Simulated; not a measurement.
# H4Mg2, PBE: a self-consistent calculation at fixed positions

Program: an electronic-structure code (development build), plane waves with its own PAW datasets. The cell matches entry 4124639 of the Crystallography Open Database, at 1.036 times its volume per atom.

## Input

Lengths are in Å, energies in eV and positions fractional. Keys for the starting density, mixing and convergence are left out.

```yaml
crystal:
  lattice:
    - [4.57010595, 0.0, 0.0]
    - [0.0, 4.57010595, 0.0]
    - [0.0, 0.0, 3.05614705]
  atoms:
    - { symbol: H, position: [0.306, 0.306, 0.0] }
    - { symbol: H, position: [0.194, 0.806, 0.5] }
    - { symbol: H, position: [0.694, 0.694, 0.0] }
    - { symbol: H, position: [0.806, 0.194, 0.5] }
    - { symbol: Mg, position: [0.0, 0.0, 0.0] }
    - { symbol: Mg, position: [0.5, 0.5, 0.5] }
kpoints:
  mp_grid: { grid: [4, 4, 6], shift: [0.5, 0.5, 0.0] }
magnetization:
  spin_polarized: false
scf:
  occupations: { method: fermi_dirac }
  lower_state_search: "off"
hamiltonian:
  pseudopotentials: { kind: paw }
  xc: pbe
basis:
  ecutwfc: 420
```

## Result

- Free energy: -3912.1716 eV per cell, -652.0286 eV per atom (its zero depends on the PAW datasets)
- Energy extrapolated to zero smearing: -3912.1716 eV per cell
- Valence electrons: 24
- k-points at the start of the run: 12
- Spin: not polarised

Electrons near each atom are the smooth valence density's integral over a sphere (radii in Å: H 0.66, Mg 1.40). The spheres may overlap, only waves up to 11 Å⁻¹ are summed, and the values aren't ionic charges.

| Atom | Electrons |
|---|---|
| H 1 | 0.69 |
| H 2 | 0.69 |
| H 3 | 0.69 |
| H 4 | 0.69 |
| Mg 5 | 9.00 |
| Mg 6 | 9.00 |

Long-wave Fourier components of the smooth valence density, as its integral over the cell times exp(-iG·r), in electrons:

| h k l | d, Å | Re | Im |
|---|---|---|---|
| 1 1 0 | 3.232 | 15.0 | 0.00 |
| 1 -1 0 | 3.232 | 15.0 | 0.00 |
| 0 1 1 | 2.541 | 12.1 | 0.00 |
| 0 1 -1 | 2.541 | 12.1 | 0.00 |
| 1 0 1 | 2.541 | 12.1 | 0.00 |
| 1 0 -1 | 2.541 | 12.1 | 0.00 |
| 0 2 0 | 2.285 | 10.7 | 0.00 |
| 2 0 0 | 2.285 | 10.7 | 0.00 |
| 1 1 1 | 2.220 | -2.10 | 0.00 |
| 1 1 -1 | 2.220 | -2.10 | 0.00 |
| 1 -1 1 | 2.220 | 2.10 | 0.00 |
| 1 -1 -1 | 2.220 | 2.10 | 0.00 |
| 1 2 0 | 2.044 | 1.27 | 0.00 |
| 1 -2 0 | 2.044 | -1.27 | 0.00 |

This state isn't known to be the ground state.
